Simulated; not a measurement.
# Cu2CaS2, a composed functional: a self-consistent calculation at fixed positions

Program: an electronic-structure code (development build), plane waves with its own PAW datasets. The cell is strained, with displaced atoms. It was generated, and needn't be a real material.

## Input

Lengths are in Å, energies in eV and positions fractional. Keys for the starting density, mixing and convergence are left out.

```yaml
crystal:
  lattice:
    - [1.996357, 3.462349, 0.039161]
    - [-2.012092, 3.471433, 0.029749]
    - [0.015582, 0.065868, 6.541691]
  atoms:
    - { symbol: Cu, position: [0.325996, 0.359278, 0.369383], spin: 1.0 }
    - { symbol: Cu, position: [0.693223, 0.663786, 0.617003], spin: 1.0 }
    - { symbol: Ca, position: [0.00631, 0.998087, 0.003913] }
    - { symbol: S, position: [0.282545, 0.387924, 0.71899] }
    - { symbol: S, position: [0.760656, 0.593076, 0.236206] }
kpoints:
  mp_grid: { grid: [3, 3, 2], shift: [0, 0, 0] }
magnetization:
  spin_polarized: true
scf:
  occupations: { method: fermi_dirac }
hamiltonian:
  pseudopotentials: { kind: paw }
  xc:
    exchange: pbe
    correlation: pbe
    exx: { coeff: 0.172, omega: 0.131 }
basis:
  ecutwfc: 420
```

## Result

The hybrid ran on the mesh above. Its free energy and density were then corrected to a 5×5×3 mesh, by adding the change that a PBE run showed between the two meshes.

- Free energy: -16875.8739 eV per cell, -3375.1748 eV per atom (its zero depends on the PAW datasets)
- Valence electrons: 60
- k-points at the start of the run: 10
- Spin: collinear, with every site's spin moment under 0.01 μB

Electrons near each atom are the smooth valence density's integral over a sphere (radii in Å: Cu 1.40, Ca 1.40, S 1.32). The spheres may overlap, only waves up to 11 Å⁻¹ are summed, and the values aren't ionic charges.

| Atom | Electrons |
|---|---|
| Cu 1 | 18.68 |
| Cu 2 | 18.61 |
| Ca 3 | 8.45 |
| S 4 | 5.53 |
| S 5 | 5.55 |

Long-wave Fourier components of the smooth valence density, as its integral over the cell times exp(-iG·r), in electrons:

| h k l | d, Å | Re | Im |
|---|---|---|---|
| 0 0 1 | 6.541 | -17.4 | -1.36 |
| 0 1 0 | 3.477 | -16.9 | 1.06 |
| 1 1 0 | 3.466 | -13.1 | 2.18 |
| 1 0 0 | 3.463 | -6.63 | 0.60 |
| 0 0 2 | 3.270 | 0.58 | -1.98 |
| 1 1 1 | 3.088 | 29.7 | -3.18 |
| 1 0 1 | 3.079 | 0.81 | -0.15 |
| 0 1 1 | 3.078 | 4.31 | 0.79 |
| 0 1 -1 | 3.063 | 31.4 | -2.88 |
| 1 0 -1 | 3.043 | 27.6 | -1.39 |
| 1 1 -1 | 3.038 | 3.36 | 0.18 |
| 1 1 2 | 2.403 | -16.0 | 1.14 |
| 1 0 2 | 2.395 | 28.1 | 0.14 |
| 0 1 2 | 2.389 | 27.6 | 0.89 |

This state isn't known to be the ground state.
